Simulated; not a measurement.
# SrO6GeTe, a composed functional: a self-consistent calculation at fixed positions

Program: an electronic-structure code (development build), plane waves with its own PAW datasets. The cell is a slab in vacuum. It was generated, and needn't be a real material.

## Input

Lengths are in Å, energies in eV and positions fractional. Keys for the starting density, mixing and convergence are left out.

```yaml
crystal:
  lattice:
    - [5.363203, 0.0, 0.0]
    - [0.067576, 5.013935, 0.0]
    - [0.0, 0.0, 13.117897]
  atoms:
    - { symbol: Sr, position: [0.000558, 0.087953, 0.05738] }
    - { symbol: O, position: [0.29249, 0.764914, 0.262057] }
    - { symbol: O, position: [0.285482, 0.249297, 0.183808] }
    - { symbol: O, position: [0.313876, 0.696571, 0.057605] }
    - { symbol: O, position: [0.654638, 0.370829, 0.262535] }
    - { symbol: O, position: [0.660533, 0.884962, 0.182476] }
    - { symbol: O, position: [0.686008, 0.466767, 0.050824] }
    - { symbol: Ge, position: [0.463894, 0.079557, 0.276133] }
    - { symbol: Te, position: [0.480761, 0.579377, 0.165107] }
kpoints:
  mp_grid: { grid: [4, 4, 1], shift: [0.5, 0.5, 0.0] }
magnetization:
  spin_polarized: false
scf:
  occupations: { method: fermi_dirac }
  lower_state_search: "off"
hamiltonian:
  pseudopotentials: { kind: paw }
  xc:
    exchange: { pbe: { weight: 1.0, kappa: 0.601, mu: 0.1904 } }
    correlation: pbesol
basis:
  ecutwfc: 420
```

## Result

- Free energy: -18162.7448 eV per cell, -2018.0828 eV per atom (its zero depends on the PAW datasets)
- Energy extrapolated to zero smearing: -18162.6827 eV per cell
- Valence electrons: 76
- k-points at the start of the run: 8
- Spin: not polarised

Electrons near each atom are the smooth valence density's integral over a sphere (radii in Å: Sr 1.40, O 0.95, Ge 1.40, Te 1.40). The spheres may overlap, only waves up to 11 Å⁻¹ are summed, and the values aren't ionic charges.

| Atom | Electrons |
|---|---|
| Sr 1 | 7.98 |
| O 2 | 5.77 |
| O 3 | 5.84 |
| O 4 | 5.76 |
| O 5 | 5.77 |
| O 6 | 5.84 |
| O 7 | 5.61 |
| Ge 8 | 14.39 |
| Te 9 | 15.95 |

Long-wave Fourier components of the smooth valence density, as its integral over the cell times exp(-iG·r), in electrons:

| h k l | d, Å | Re | Im |
|---|---|---|---|
| 0 0 1 | 13.118 | 29.6 | -56.7 |
| 0 0 2 | 6.559 | -22.4 | -27.4 |
| 1 0 0 | 5.363 | -30.2 | -5.68 |
| 0 1 0 | 5.014 | -1.28 | 0.52 |
| 1 0 1 | 4.964 | -8.89 | 28.4 |
| 1 0 -1 | 4.964 | 2.08 | -29.3 |
| 0 1 1 | 4.684 | -6.91 | 2.42 |
| 0 1 -1 | 4.684 | -6.04 | 4.49 |
| 0 0 3 | 4.373 | -5.33 | 8.12 |
| 1 0 2 | 4.152 | 22.7 | 11.6 |
| 1 0 -2 | 4.152 | 25.0 | -2.61 |
| 0 1 2 | 3.983 | -0.16 | 11.3 |
| 0 1 -2 | 3.983 | -10.7 | -6.02 |
| 1 1 0 | 3.687 | 12.5 | -8.61 |

This state isn't known to be the ground state.
